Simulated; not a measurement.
# Rb4S6H2, r2SCAN: a self-consistent calculation at fixed positions

Program: an electronic-structure code (development build), plane waves with its own PAW datasets. The cell is a known structure type with other elements put in, at an estimated volume. It was generated, and needn't be a real material.

## Input

Lengths are in Å, energies in eV and positions fractional. Keys for the starting density, mixing and convergence are left out.

```yaml
crystal:
  lattice:
    - [0.0, 6.736744, 0.0]
    - [6.556826, -3.368372, 0.0]
    - [-1.228188, 3.368372, -7.779366]
  atoms:
    - { symbol: Rb, position: [0.8099, 0.4377, 0.8179] }
    - { symbol: Rb, position: [0.1901, 0.5623, 0.1821] }
    - { symbol: S, position: [0.1117, 0.8156, 0.5922] }
    - { symbol: S, position: [0.8883, 0.1844, 0.4078] }
    - { symbol: H, position: [0.1197, 0.054, 0.8146] }
    - { symbol: H, position: [0.8803, 0.946, 0.1854] }
    - { symbol: S, position: [0.2864, 0.0, 0.0] }
    - { symbol: S, position: [0.7136, 0.0, 0.0] }
    - { symbol: Rb, position: [0.586, 0.8029, 0.6309] }
    - { symbol: Rb, position: [0.414, 0.1971, 0.3691] }
    - { symbol: S, position: [0.2984, 0.372, 0.7752] }
    - { symbol: S, position: [0.7016, 0.628, 0.2248] }
kpoints:
  mp_grid: { grid: [3, 3, 3], shift: [0.0, 0.5, 0.0] }
magnetization:
  spin_polarized: false
scf:
  occupations: { method: fermi_dirac }
  lower_state_search: "off"
hamiltonian:
  pseudopotentials: { kind: paw }
  xc: r2scan
basis:
  ecutwfc: 500
```

## Result

- Free energy: -18578.2904 eV per cell, -1548.1909 eV per atom (its zero depends on the PAW datasets)
- Energy extrapolated to zero smearing: -18577.9981 eV per cell
- Valence electrons: 74
- k-points at the start of the run: 10
- Spin: not polarised

Electrons near each atom are the smooth valence density's integral over a sphere (radii in Å: Rb 1.40, S 1.32, H 0.66). The spheres may overlap, only waves up to 11 Å⁻¹ are summed, and the values aren't ionic charges.

| Atom | Electrons |
|---|---|
| Rb 1 | 7.47 |
| Rb 2 | 7.47 |
| S 3 | 5.00 |
| S 4 | 5.00 |
| H 5 | 0.41 |
| H 6 | 0.41 |
| S 7 | 4.88 |
| S 8 | 4.88 |
| Rb 9 | 7.49 |
| Rb 10 | 7.49 |
| S 11 | 5.03 |
| S 12 | 5.03 |

Long-wave Fourier components of the smooth valence density, as its integral over the cell times exp(-iG·r), in electrons:

| h k l | d, Å | Re | Im |
|---|---|---|---|
| 0 0 1 | 7.779 | -0.12 | 0.00 |
| 0 1 0 | 6.477 | -0.04 | 0.00 |
| 1 0 0 | 5.719 | -3.31 | 0.00 |
| 1 -1 1 | 5.719 | -3.31 | 0.00 |
| 1 0 1 | 5.449 | -1.47 | 0.00 |
| 1 -1 0 | 5.449 | -1.47 | 0.00 |
| 0 1 -1 | 5.410 | -0.38 | 0.00 |
| 0 1 1 | 4.635 | -4.51 | 0.00 |
| 1 0 -1 | 4.065 | 4.55 | 0.00 |
| 1 -1 2 | 4.065 | 4.55 | 0.00 |
| 0 0 2 | 3.890 | -5.79 | 0.00 |
| 1 0 2 | 3.785 | -3.48 | 0.00 |
| 1 -1 -1 | 3.785 | -3.48 | 0.00 |
| 1 1 0 | 3.647 | -5.99 | 0.00 |

This state isn't known to be the ground state.
